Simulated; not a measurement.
# Pb2Br4, a composed functional: a self-consistent calculation at fixed positions

Program: an electronic-structure code (development build), plane waves with its own PAW datasets. The cell is a known structure type with other elements put in, then strained and with its atoms displaced. It was generated, and needn't be a real material.

## Input

Lengths are in Å, energies in eV and positions fractional. Keys for the starting density, mixing and convergence are left out.

```yaml
crystal:
  lattice:
    - [4.136289, 0.02787, -0.022575]
    - [-2.044008, 3.573297, -0.003661]
    - [-2.129245, 1.128935, 12.502227]
  atoms:
    - { symbol: Pb, position: [0.992494, 0.000702, 0.016659] }
    - { symbol: Pb, position: [0.539432, 0.494968, 0.510142] }
    - { symbol: Br, position: [0.138662, 0.800167, 0.38263] }
    - { symbol: Br, position: [0.85835, 0.08471, 0.630861] }
    - { symbol: Br, position: [0.273233, 0.717058, 0.870907] }
    - { symbol: Br, position: [0.739944, 0.320711, 0.137655] }
kpoints:
  mp_grid: { grid: [5, 5, 2], shift: [0.0, 0.5, 0.0] }
magnetization:
  spin_polarized: false
scf:
  occupations: { method: gaussian, width: 0.0687 }
  lower_state_search: "off"
hamiltonian:
  pseudopotentials: { kind: paw }
  xc: { exchange: r2scan, correlation: pbe }
basis:
  ecutwfc: 500
```

## Result

- Free energy: -35013.1801 eV per cell, -5835.5300 eV per atom (its zero depends on the PAW datasets)
- Energy extrapolated to zero smearing: -35013.1801 eV per cell
- Valence electrons: 56
- k-points at the start of the run: 26
- Spin: not polarised

Electrons near each atom are the smooth valence density's integral over a sphere (radii in Å: Pb 1.40, Br 1.40). The spheres may overlap, only waves up to 11 Å⁻¹ are summed, and the values aren't ionic charges.

| Atom | Electrons |
|---|---|
| Pb 1 | 11.89 |
| Pb 2 | 11.97 |
| Br 3 | 6.19 |
| Br 4 | 6.21 |
| Br 5 | 6.11 |
| Br 6 | 6.19 |

Long-wave Fourier components of the smooth valence density, as the integral over the cell of the density times exp(-iG·r), in electrons:

| h k l | d, Å | Re | Im |
|---|---|---|---|
| 0 0 1 | 12.495 | -0.61 | -0.35 |
| 0 0 2 | 6.247 | 21.9 | -3.74 |
| 0 0 3 | 4.165 | -1.37 | -1.32 |
| 1 0 0 | 3.583 | 4.27 | 2.58 |
| 0 1 0 | 3.573 | 2.02 | 1.60 |
| 1 -1 -1 | 3.548 | 3.81 | 1.06 |
| 1 0 -1 | 3.548 | 11.7 | -0.13 |
| 0 1 1 | 3.518 | 11.1 | 0.05 |
| 1 -1 0 | 3.496 | 8.68 | -1.93 |
| 0 1 -1 | 3.359 | 13.5 | -1.41 |
| 1 0 1 | 3.349 | 13.8 | -3.11 |
| 1 -1 -2 | 3.336 | 13.0 | 3.11 |
| 1 0 -2 | 3.266 | -11.8 | 2.42 |
| 0 1 2 | 3.225 | -10.9 | -1.34 |

This state isn't known to be the ground state.
